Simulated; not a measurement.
# Cu4Zn2Si2S8, PBE: a self-consistent calculation at fixed positions

Program: an electronic-structure code (development build), plane waves with its own PAW datasets. The cell is disordered. It was generated, and needn't be a real material.

## Input

Lengths are in Å, energies in eV and positions fractional. Keys for the starting density, mixing and convergence are left out.

```yaml
crystal:
  lattice:
    - [6.206202, -0.428425, -0.955942]
    - [-0.192513, 6.683192, 0.338341]
    - [1.440716, 1.331536, 7.598794]
  atoms:
    - { symbol: Cu, position: [0.466853, 0.867517, 0.591623] }
    - { symbol: Cu, position: [0.08591, 0.084458, 0.481] }
    - { symbol: Cu, position: [0.078744, 0.552438, 0.57695] }
    - { symbol: Cu, position: [0.40287, 0.620382, 0.234851] }
    - { symbol: Zn, position: [0.725313, 0.589006, 0.812428] }
    - { symbol: Zn, position: [0.492104, 0.278337, 0.075879] }
    - { symbol: Si, position: [0.728546, 0.005473, 0.282652] }
    - { symbol: Si, position: [0.61598, 0.252505, 0.667635] }
    - { symbol: S, position: [0.17127, 0.962152, 0.159494] }
    - { symbol: S, position: [0.078101, 0.341969, 0.151524] }
    - { symbol: S, position: [0.741512, 0.386204, 0.334133] }
    - { symbol: S, position: [0.290356, 0.584474, 0.885992] }
    - { symbol: S, position: [0.85156, 0.158875, 0.943765] }
    - { symbol: S, position: [0.489385, 0.933925, 0.93394] }
    - { symbol: S, position: [0.094742, 0.91401, 0.837589] }
    - { symbol: S, position: [0.8282, 0.738018, 0.099448] }
kpoints:
  mp_grid: { grid: [3, 3, 3], shift: [0.5, 0.5, 0.0] }
magnetization:
  spin_polarized: false
scf:
  occupations: { method: fermi_dirac }
  lower_state_search: "off"
hamiltonian:
  pseudopotentials: { kind: paw }
  xc: pbe
basis:
  ecutwfc: 420
```

## Result

- Free energy: -41614.3473 eV per cell, -2600.8967 eV per atom (its zero depends on the PAW datasets)
- Energy extrapolated to zero smearing: -41614.1959 eV per cell
- Valence electrons: 156
- k-points at the start of the run: 14
- Spin: not polarised

Electrons near each atom are the smooth valence density's integral over a sphere (radii in Å: Cu 1.40, Zn 1.40, Si 1.40, S 1.32). The spheres may overlap, only waves up to 11 Å⁻¹ are summed, and the values aren't ionic charges.

| Atom | Electrons |
|---|---|
| Cu 1 | 18.06 |
| Cu 2 | 17.95 |
| Cu 3 | 17.90 |
| Cu 4 | 18.02 |
| Zn 5 | 10.91 |
| Zn 6 | 11.01 |
| Si 7 | 2.82 |
| Si 8 | 2.77 |
| S 9 | 5.07 |
| S 10 | 5.08 |
| S 11 | 5.11 |
| S 12 | 5.07 |
| S 13 | 5.15 |
| S 14 | 5.12 |
| S 15 | 5.07 |
| S 16 | 5.10 |

Long-wave Fourier components of the smooth valence density, as its integral over the cell times exp(-iG·r), in electrons:

| h k l | d, Å | Re | Im |
|---|---|---|---|
| 0 0 1 | 7.660 | -11.6 | -1.50 |
| 0 1 0 | 6.500 | -5.50 | 15.7 |
| 1 0 0 | 6.253 | -6.51 | -17.6 |
| 0 1 1 | 5.589 | -20.9 | -2.63 |
| 1 0 1 | 4.957 | -28.0 | 23.8 |
| 1 -1 0 | 4.780 | -6.21 | 12.1 |
| 1 0 -1 | 4.739 | -10.2 | 8.45 |
| 0 1 -1 | 4.499 | 1.65 | -11.4 |
| 1 -1 -1 | 4.303 | 4.28 | 3.67 |
| 1 1 0 | 4.275 | 8.65 | -20.3 |
| 1 1 1 | 4.044 | 14.4 | -4.80 |
| 1 -1 1 | 3.846 | 23.4 | -30.7 |
| 0 0 2 | 3.830 | 12.3 | -23.9 |
| 0 1 2 | 3.665 | 33.0 | -13.3 |

This state isn't known to be the ground state.
